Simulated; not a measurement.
# Ca4OSb2, PBE: a self-consistent calculation at fixed positions

Program: an electronic-structure code (development build), plane waves with its own PAW datasets. The cell matches entry 7221475 of the Crystallography Open Database, at 1.018 times its volume per atom.

## Input

Lengths are in Å, energies in eV and positions fractional. Keys for the starting density, mixing and convergence are left out.

```yaml
crystal:
  lattice:
    - [0.0, 4.705605, 0.0]
    - [4.705605, 0.0, 0.0]
    - [2.352802, 2.352802, -8.220974]
  atoms:
    - { symbol: Ca, position: [0.5, 0.0, 0.0] }
    - { symbol: Ca, position: [0.0, 0.5, 0.0] }
    - { symbol: Ca, position: [0.3332, 0.3332, 0.3336] }
    - { symbol: Ca, position: [0.6668, 0.6668, 0.6664] }
    - { symbol: O, position: [0.5, 0.5, 0.0] }
    - { symbol: Sb, position: [0.1387, 0.1387, 0.7226] }
    - { symbol: Sb, position: [0.8613, 0.8613, 0.2774] }
kpoints:
  mp_grid: { grid: [4, 4, 3], shift: [0.0, 0.0, 0.0] }
magnetization:
  spin_polarized: false
scf:
  occupations: { method: gaussian, width: 0.0583 }
  lower_state_search: "off"
hamiltonian:
  pseudopotentials: { kind: paw }
  xc: pbe
total_charge: 1
basis:
  ecutwfc: 420
```

## Result

- Free energy: -20820.3002 eV per cell, -2974.3286 eV per atom (its zero depends on the PAW datasets)
- Energy extrapolated to zero smearing: -20820.2971 eV per cell
- Valence electrons: 75
- k-points at the start of the run: 17
- Spin: not polarised

Electrons near each atom are the smooth valence density's integral over a sphere (radii in Å: Ca 1.40, O 0.95, Sb 1.40). The spheres may overlap, only waves up to 11 Å⁻¹ are summed, and the values aren't ionic charges.

| Atom | Electrons |
|---|---|
| Ca 1 | 8.52 |
| Ca 2 | 8.52 |
| Ca 3 | 8.31 |
| Ca 4 | 8.31 |
| O 5 | 5.60 |
| Sb 6 | 13.13 |
| Sb 7 | 13.13 |

Long-wave Fourier components of the smooth valence density, as its integral over the cell times exp(-iG·r), in electrons:

| h k l | d, Å | Re | Im |
|---|---|---|---|
| 0 0 1 | 8.221 | 10.1 | 0.00 |
| 0 1 1 | 4.524 | 2.33 | 0.00 |
| 1 0 1 | 4.524 | 2.33 | 0.00 |
| 0 1 0 | 4.524 | 2.33 | 0.00 |
| 1 0 0 | 4.524 | 2.33 | 0.00 |
| 0 0 2 | 4.111 | -8.52 | 0.00 |
| 0 1 2 | 3.570 | -9.94 | 0.00 |
| 1 0 2 | 3.570 | -9.94 | 0.00 |
| 0 1 -1 | 3.570 | -9.93 | 0.00 |
| 1 0 -1 | 3.570 | -9.93 | 0.00 |
| 1 1 1 | 3.327 | 24.0 | 0.00 |
| 1 -1 0 | 3.327 | 24.0 | 0.00 |
| 1 1 2 | 3.084 | -15.7 | 0.00 |
| 1 1 0 | 3.084 | -15.7 | 0.00 |

This state isn't known to be the ground state.
